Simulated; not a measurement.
# V5Se8Bi, r2SCAN: a self-consistent calculation at fixed positions

Program: an electronic-structure code (development build), plane waves with its own PAW datasets. The cell is a known structure type with other elements put in, then strained and with its atoms displaced. It was generated, and needn't be a real material.

## Input

Lengths are in Å, energies in eV and positions fractional. Keys for the starting density, mixing and convergence are left out.

```yaml
crystal:
  lattice:
    - [0.006732, 3.401458, -0.005404]
    - [8.950552, -1.682901, 0.028663]
    - [2.081593, 0.017662, -8.612414]
  atoms:
    - { symbol: V, position: [0.523108, 0.006584, 0.504541] }
    - { symbol: Se, position: [0.212019, 0.522187, 0.66262] }
    - { symbol: Se, position: [0.771579, 0.479843, 0.341416] }
    - { symbol: Se, position: [0.571289, 0.173299, 0.694039] }
    - { symbol: Se, position: [0.420566, 0.827781, 0.309137] }
    - { symbol: V, position: [0.182506, 0.299888, 0.504063] }
    - { symbol: V, position: [0.850685, 0.705383, 0.474406] }
    - { symbol: Bi, position: [0.007215, 0.988735, 0.006419] }
    - { symbol: Se, position: [0.658321, 0.316086, 0.001963] }
    - { symbol: Se, position: [0.336591, 0.678509, 0.988491] }
    - { symbol: V, position: [0.793476, 0.565807, 0.847802] }
    - { symbol: V, position: [0.242347, 0.431659, 0.139376] }
    - { symbol: Se, position: [0.933254, 0.851324, 0.694476] }
    - { symbol: Se, position: [0.08584, 0.138702, 0.335744] }
kpoints:
  mp_grid: { grid: [5, 2, 2], shift: [0.5, 0.0, 0.0] }
magnetization:
  spin_polarized: false
scf:
  occupations: { method: cold, width: 0.2612 }
  lower_state_search: "off"
hamiltonian:
  pseudopotentials: { kind: paw }
  xc: r2scan
basis:
  ecutwfc: 500
```

## Result

- Free energy: -70829.6619 eV per cell, -5059.2616 eV per atom (its zero depends on the PAW datasets)
- Energy extrapolated to zero smearing: -70829.6440 eV per cell
- Valence electrons: 208
- k-points at the start of the run: 12
- Spin: not polarised

Electrons near each atom are the smooth valence density's integral over a sphere (radii in Å: V 1.40, Se 1.40, Bi 1.40). The spheres may overlap, only waves up to 11 Å⁻¹ are summed, and the values aren't ionic charges.

| Atom | Electrons |
|---|---|
| V 1 | 12.39 |
| Se 2 | 15.29 |
| Se 3 | 15.29 |
| Se 4 | 15.18 |
| Se 5 | 15.26 |
| V 6 | 12.39 |
| V 7 | 12.32 |
| Bi 8 | 12.65 |
| Se 9 | 15.27 |
| Se 10 | 15.30 |
| V 11 | 12.52 |
| V 12 | 12.36 |
| Se 13 | 15.17 |
| Se 14 | 15.37 |

Long-wave Fourier components of the smooth valence density, as its integral over the cell times exp(-iG·r), in electrons:

| h k l | d, Å | Re | Im |
|---|---|---|---|
| 0 1 0 | 8.709 | -13.4 | 0.91 |
| 0 0 1 | 8.618 | -17.4 | 1.23 |
| 0 1 1 | 6.991 | -20.9 | 1.37 |
| 0 1 -1 | 5.519 | -8.22 | 2.91 |
| 0 2 0 | 4.355 | 4.80 | 0.23 |
| 0 2 1 | 4.310 | 17.9 | 3.32 |
| 0 0 2 | 4.309 | 14.3 | 6.19 |
| 0 1 2 | 4.277 | -9.30 | -4.30 |
| 0 2 -1 | 3.568 | -11.8 | 4.21 |
| 0 1 -2 | 3.549 | 9.52 | -3.73 |
| 0 2 2 | 3.495 | 4.20 | -4.45 |
| 1 0 0 | 3.340 | 3.40 | -2.10 |
| 1 -1 0 | 3.336 | -1.70 | -4.59 |
| 1 0 1 | 3.166 | -17.3 | 1.83 |

This state isn't known to be the ground state.
